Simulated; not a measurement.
# Bi4Ce2Au2, a composed functional: a self-consistent calculation at fixed positions

Program: an electronic-structure code (development build), plane waves with its own PAW datasets. The cell is strained, with displaced atoms. It was generated, and needn't be a real material.

## Input

Lengths are in Å, energies in eV and positions fractional. Keys for the starting density, mixing and convergence are left out.

```yaml
crystal:
  lattice:
    - [4.503927, -0.01477, -0.016726]
    - [-0.01477, 4.538721, 0.046489]
    - [-0.035914, 0.099822, 9.725369]
  atoms:
    - { symbol: Bi, position: [0.256678, 0.263197, 0.814955] }
    - { symbol: Bi, position: [0.745365, 0.761397, 0.185514] }
    - { symbol: Ce, position: [0.760996, 0.762875, 0.765468] }
    - { symbol: Ce, position: [0.262066, 0.256645, 0.247346] }
    - { symbol: Bi, position: [0.73564, 0.259526, 0.508843] }
    - { symbol: Bi, position: [0.253226, 0.742392, 0.502346] }
    - { symbol: Au, position: [0.755234, 0.269986, 0.9857] }
    - { symbol: Au, position: [0.208719, 0.755714, 0.00232] }
kpoints:
  mp_grid: { grid: [4, 4, 2], shift: [0.5, 0.0, 0.0] }
magnetization:
  spin_polarized: false
scf:
  occupations: { method: gaussian, width: 0.0248 }
  lower_state_search: standard
hamiltonian:
  pseudopotentials: { kind: paw }
  xc: { exchange: r2scan, correlation: pbe }
basis:
  ecutwfc: 500
```

## Result

- Free energy: -89142.4212 eV per cell, -11142.8027 eV per atom (its zero depends on the PAW datasets)
- Energy extrapolated to zero smearing: -89142.4185 eV per cell
- Valence electrons: 122
- k-points at the start of the run: 16
- Spin: not polarised

Electrons near each atom are the smooth valence density's integral over a sphere (radii in Å: Bi 1.40, Ce 1.40, Au 1.40). The spheres may overlap, only waves up to 11 Å⁻¹ are summed, and the values aren't ionic charges.

| Atom | Electrons |
|---|---|
| Bi 1 | 13.04 |
| Bi 2 | 13.01 |
| Ce 3 | 9.36 |
| Ce 4 | 9.32 |
| Bi 5 | 12.95 |
| Bi 6 | 12.94 |
| Au 7 | 17.99 |
| Au 8 | 17.99 |

Long-wave Fourier components of the smooth valence density, as its integral over the cell times exp(-iG·r), in electrons:

| h k l | d, Å | Re | Im |
|---|---|---|---|
| 0 0 1 | 9.724 | 20.4 | 2.28 |
| 0 0 2 | 4.862 | 22.3 | 2.08 |
| 0 1 0 | 4.538 | -2.37 | 0.14 |
| 1 0 0 | 4.504 | 2.35 | 0.49 |
| 0 1 1 | 4.145 | 7.06 | -0.16 |
| 1 0 -1 | 4.098 | 1.64 | 0.18 |
| 0 1 -1 | 4.080 | -7.43 | 1.52 |
| 1 0 1 | 4.075 | 8.53 | 1.83 |
| 0 1 2 | 3.352 | 11.4 | -0.74 |
| 1 0 -2 | 3.316 | -6.39 | 0.08 |
| 1 0 2 | 3.292 | 12.7 | 0.26 |
| 0 1 -2 | 3.284 | -15.5 | 1.52 |
| 0 0 3 | 3.241 | -10.2 | 4.89 |
| 1 -1 0 | 3.207 | -14.3 | -4.41 |

This state isn't known to be the ground state.
